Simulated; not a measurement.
# Bi2Ba2S8B2, PBE: a self-consistent calculation at fixed positions

Program: an electronic-structure code (development build), plane waves with its own PAW datasets. The cell matches entry 4316058 of the Crystallography Open Database, at 1.027 times its volume per atom.

## Input

Lengths are in Å, energies in eV and positions fractional. Keys for the starting density, mixing and convergence are left out.

```yaml
crystal:
  lattice:
    - [0.0, 6.300857, 0.0]
    - [7.560686, -3.150429, 0.0]
    - [1.533918, 0.0, -7.469992]
  atoms:
    - { symbol: Bi, position: [0.4535, 0.907, 0.2573] }
    - { symbol: Bi, position: [0.5465, 0.093, 0.7427] }
    - { symbol: Ba, position: [0.81908, 0.63816, 0.69226] }
    - { symbol: Ba, position: [0.18092, 0.36184, 0.30774] }
    - { symbol: S, position: [0.3411, 0.6822, 0.5497] }
    - { symbol: S, position: [0.6589, 0.3178, 0.4503] }
    - { symbol: S, position: [0.9657, 0.9314, 0.3195] }
    - { symbol: S, position: [0.0343, 0.0686, 0.6805] }
    - { symbol: S, position: [0.61098, 0.71916, 0.0688] }
    - { symbol: S, position: [0.89182, 0.28084, 0.9312] }
    - { symbol: S, position: [0.38902, 0.28084, 0.9312] }
    - { symbol: S, position: [0.10818, 0.71916, 0.0688] }
    - { symbol: B, position: [0.8969, 0.7938, 0.1556] }
    - { symbol: B, position: [0.1031, 0.2062, 0.8444] }
kpoints:
  mp_grid: { grid: [3, 3, 3], shift: [0.0, 0.0, 0.0] }
magnetization:
  spin_polarized: false
scf:
  occupations: { method: fermi_dirac }
  lower_state_search: "off"
hamiltonian:
  pseudopotentials: { kind: paw }
  xc: pbe
basis:
  ecutwfc: 420
```

## Result

- Free energy: -44233.8057 eV per cell, -3159.5575 eV per atom (its zero depends on the PAW datasets)
- Energy extrapolated to zero smearing: -44233.8057 eV per cell
- Valence electrons: 104
- k-points at the start of the run: 10
- Spin: not polarised

Electrons near each atom are the smooth valence density's integral over a sphere (radii in Å: Bi 1.40, Ba 1.40, S 1.32, B 1.15). The spheres may overlap, only waves up to 11 Å⁻¹ are summed, and the values aren't ionic charges.

| Atom | Electrons |
|---|---|
| Bi 1 | 12.67 |
| Bi 2 | 12.67 |
| Ba 3 | 7.32 |
| Ba 4 | 7.32 |
| S 5 | 5.27 |
| S 6 | 5.27 |
| S 7 | 5.52 |
| S 8 | 5.52 |
| S 9 | 5.47 |
| S 10 | 5.47 |
| S 11 | 5.47 |
| S 12 | 5.47 |
| B 13 | 3.32 |
| B 14 | 3.32 |

Long-wave Fourier components of the smooth valence density, as the integral over the cell of the density times exp(-iG·r), in electrons:

| h k l | d, Å | Re | Im |
|---|---|---|---|
| 0 0 1 | 7.470 | 0.50 | 0.00 |
| 0 1 0 | 7.406 | 14.1 | 0.00 |
| 0 1 1 | 5.884 | 15.9 | 0.00 |
| 1 0 0 | 5.798 | -9.26 | 0.00 |
| 1 -1 0 | 5.798 | -9.26 | 0.00 |
| 0 1 -1 | 4.799 | -15.2 | 0.00 |
| 1 0 1 | 4.766 | -8.57 | 0.00 |
| 1 -1 -1 | 4.766 | -8.57 | 0.00 |
| 1 0 -1 | 4.415 | 12.0 | 0.00 |
| 1 -1 1 | 4.415 | 12.0 | 0.00 |
| 1 1 0 | 3.886 | -10.1 | 0.00 |
| 1 -2 0 | 3.886 | -10.1 | 0.00 |
| 0 0 2 | 3.735 | -16.9 | 0.00 |
| 0 2 0 | 3.703 | -10.2 | 0.00 |

This state isn't known to be the ground state.
